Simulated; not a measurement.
# BAs, r2SCAN: a self-consistent calculation at fixed positions

Program: an electronic-structure code (development build), plane waves with its own PAW datasets. The cell matches entry 9008833 of the Crystallography Open Database, at 1.029 times its volume per atom.

## Input

Lengths are in Å, energies in eV and positions fractional. Keys for the starting density, mixing and convergence are left out.

```yaml
crystal:
  lattice:
    - [0.0, 2.41120934, 2.41120934]
    - [2.41120934, 0.0, 2.41120934]
    - [2.41120934, 2.41120934, 0.0]
  atoms:
    - { symbol: B, position: [0.0, 0.0, 0.0] }
    - { symbol: As, position: [0.25, 0.25, 0.25] }
kpoints:
  mp_grid: { grid: [6, 6, 6], shift: [0.0, 0.0, 0.0] }
magnetization:
  spin_polarized: false
scf:
  occupations: { method: fermi_dirac }
  lower_state_search: "off"
hamiltonian:
  pseudopotentials: { kind: paw }
  xc: r2scan
basis:
  ecutwfc: 500
```

## Result

- Free energy: -5021.3165 eV per cell, -2510.6582 eV per atom (its zero depends on the PAW datasets)
- Energy extrapolated to zero smearing: -5021.3165 eV per cell
- Valence electrons: 18
- k-points at the start of the run: 16
- Spin: not polarised

Electrons near each atom are the smooth valence density's integral over a sphere (radii in Å: B 1.15, As 1.40). The spheres may overlap, only waves up to 11 Å⁻¹ are summed, and the values aren't ionic charges.

| Atom | Electrons |
|---|---|
| B 1 | 3.00 |
| As 2 | 14.54 |

Long-wave Fourier components of the smooth valence density, as its integral over the cell times exp(-iG·r), in electrons:

| h k l | d, Å | Re | Im |
|---|---|---|---|
| 1 1 1 | 2.784 | 1.27 | 9.57 |
| 0 0 1 | 2.784 | 1.27 | -9.57 |
| 0 1 0 | 2.784 | 1.27 | -9.57 |
| 1 0 0 | 2.784 | 1.27 | -9.57 |
| 0 1 1 | 2.411 | -7.67 | 0.00 |
| 1 0 1 | 2.411 | -7.67 | 0.00 |
| 1 1 0 | 2.411 | -7.67 | 0.00 |
| 1 1 2 | 1.705 | 6.16 | 0.00 |
| 1 2 1 | 1.705 | 6.16 | 0.00 |
| 1 -1 0 | 1.705 | 6.16 | 0.00 |
| 2 1 1 | 1.705 | 6.16 | 0.00 |
| 0 1 -1 | 1.705 | 6.16 | 0.00 |
| 1 0 -1 | 1.705 | 6.16 | 0.00 |
| 0 1 2 | 1.454 | -0.05 | 4.81 |

This state isn't known to be the ground state.
